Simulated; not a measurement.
# Ce2Os4, r2SCAN: a self-consistent calculation at fixed positions

Program: an electronic-structure code (development build), plane waves with its own PAW datasets. The cell is strained, with displaced atoms. It was generated, and needn't be a real material.

## Input

Lengths are in Å, energies in eV and positions fractional. Keys for the starting density, mixing and convergence are left out.

```yaml
crystal:
  lattice:
    - [-0.237156, 3.697452, 3.420189]
    - [3.64084, -0.216466, 3.3995]
    - [3.682008, 3.71793, -0.257634]
  atoms:
    - { symbol: Ce, position: [0.001674, 0.994075, 0.998426] }
    - { symbol: Ce, position: [0.293219, 0.24164, 0.269623] }
    - { symbol: Os, position: [0.63903, 0.629809, 0.621273] }
    - { symbol: Os, position: [0.139044, 0.595689, 0.655247] }
    - { symbol: Os, position: [0.63454, 0.63253, 0.117548] }
    - { symbol: Os, position: [0.613335, 0.126873, 0.641574] }
kpoints:
  mp_grid: { grid: [4, 4, 4], shift: [0.0, 0.5, 0.0] }
magnetization:
  spin_polarized: false
scf:
  occupations: { method: fermi_dirac }
  lower_state_search: standard
hamiltonian:
  pseudopotentials: { kind: paw }
  xc: r2scan
basis:
  ecutwfc: 500
```

## Result

- Free energy: -58770.3563 eV per cell, -9795.0594 eV per atom (its zero depends on the PAW datasets)
- Energy extrapolated to zero smearing: -58770.2591 eV per cell
- Valence electrons: 88
- k-points at the start of the run: 32
- Spin: not polarised

Electrons near each atom are the smooth valence density's integral over a sphere (radii in Å: Ce 1.40, Os 1.40). The spheres may overlap, only waves up to 11 Å⁻¹ are summed, and the values aren't ionic charges.

| Atom | Electrons |
|---|---|
| Ce 1 | 9.67 |
| Ce 2 | 9.68 |
| Os 3 | 15.38 |
| Os 4 | 15.29 |
| Os 5 | 15.30 |
| Os 6 | 15.34 |

Long-wave Fourier components of the smooth valence density, as the integral over the cell of the density times exp(-iG·r), in electrons:

| h k l | d, Å | Re | Im |
|---|---|---|---|
| 0 0 1 | 4.409 | -7.72 | 12.4 |
| 1 0 0 | 4.359 | -11.8 | 9.74 |
| 0 1 0 | 4.323 | -10.2 | 8.81 |
| 1 1 1 | 4.003 | -8.03 | -8.83 |
| 1 0 1 | 3.805 | 2.67 | 2.16 |
| 0 1 1 | 3.767 | 1.17 | 0.74 |
| 1 1 0 | 3.525 | -3.93 | 1.54 |
| 1 -1 0 | 2.755 | 7.69 | -0.47 |
| 1 0 -1 | 2.681 | 6.97 | -0.03 |
| 0 1 -1 | 2.678 | 6.52 | 3.27 |
| 1 1 2 | 2.606 | 5.92 | -4.03 |
| 2 1 1 | 2.503 | 5.61 | 0.34 |
| 1 2 1 | 2.479 | 5.69 | 0.54 |
| 1 -1 1 | 2.339 | 8.59 | -13.3 |

This state isn't known to be the ground state. Spin polarisation was switched off, and a magnetic state may lie much lower.
